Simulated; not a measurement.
# O6Cr2, PBE with spin-orbit coupling: a self-consistent calculation at fixed positions

Program: an electronic-structure code (development build), plane waves with its own PAW datasets. The cell is strained, with displaced atoms. It was generated, and needn't be a real material.

## Input

Lengths are in Å, energies in eV and positions fractional. Keys for the starting density, mixing and convergence are left out.

```yaml
crystal:
  lattice:
    - [2.37441987, 4.30378475, -0.02096096]
    - [2.40611574, -4.32152363, -4.306e-05]
    - [0.02518816, 0.01403898, -5.76924495]
  atoms:
    - { symbol: O, position: [0.1368405, 0.45091822, 0.75076538] }
    - { symbol: O, position: [0.45652814, 0.15132589, 0.25683887] }
    - { symbol: Cr, position: [0.90348877, 0.10111058, 0.75350504], spin: 3, spin_axis: [0.00437, 0.00243, -0.99999] }
    - { symbol: Cr, position: [0.09229949, 0.89546159, 0.24472745], spin: 3, spin_axis: [0.00437, 0.00243, -0.99999] }
    - { symbol: O, position: [0.88779318, 0.88480351, 0.00244421] }
    - { symbol: O, position: [0.87311085, 0.88406472, 0.49543114] }
    - { symbol: O, position: [0.66296637, 0.21152047, 0.7558394] }
    - { symbol: O, position: [0.21324087, 0.65875602, 0.24614358] }
kpoints:
  mp_grid: { grid: [4, 4, 3], shift: [0.5, 0.0, 0.0] }
magnetization:
  noncollinear: true
  spin_orbit: true
scf:
  occupations: { method: fermi_dirac }
hamiltonian:
  pseudopotentials: { kind: paw_fr }
  xc: pbe
basis:
  ecutwfc: 420
```

## Result

- Free energy: -10155.3885 eV per cell, -1269.4236 eV per atom (its zero depends on the PAW datasets)
- Energy extrapolated to zero smearing: -10155.3878 eV per cell
- Valence electrons: 64
- k-points at the start of the run: 48
- Spin: spinor wavefunctions, with every site's spin moment under 0.01 μB

Electrons near each atom are the smooth valence density's integral over a sphere (radii in Å: O 0.95, Cr 1.40). The spheres may overlap, only waves up to 11 Å⁻¹ are summed, and the values aren't ionic charges.

| Atom | Electrons |
|---|---|
| O 1 | 5.83 |
| O 2 | 5.70 |
| Cr 3 | 17.08 |
| Cr 4 | 16.81 |
| O 5 | 5.77 |
| O 6 | 5.70 |
| O 7 | 5.73 |
| O 8 | 5.68 |

Long-wave Fourier components of the smooth valence density, as its integral over the cell times exp(-iG·r), in electrons:

| h k l | d, Å | Re | Im |
|---|---|---|---|
| 0 0 1 | 5.769 | 0.77 | -0.28 |
| 1 -1 0 | 4.312 | 3.91 | 0.35 |
| 0 1 0 | 4.194 | 21.5 | 0.65 |
| 1 0 0 | 4.168 | 22.3 | 1.39 |
| 1 -1 1 | 3.462 | -24.6 | -0.89 |
| 1 -1 -1 | 3.446 | 24.5 | 0.22 |
| 0 1 1 | 3.401 | 18.4 | -3.44 |
| 1 0 1 | 3.395 | -16.3 | 3.49 |
| 0 1 -1 | 3.384 | -17.8 | 3.71 |
| 1 0 -1 | 3.362 | 18.0 | -4.08 |
| 0 0 2 | 2.885 | -26.3 | 0.43 |
| 1 -2 0 | 2.472 | 6.43 | -13.1 |
| 2 -1 0 | 2.456 | 6.30 | 13.5 |
| 1 -1 2 | 2.403 | 11.8 | -0.10 |

This state isn't known to be the ground state.
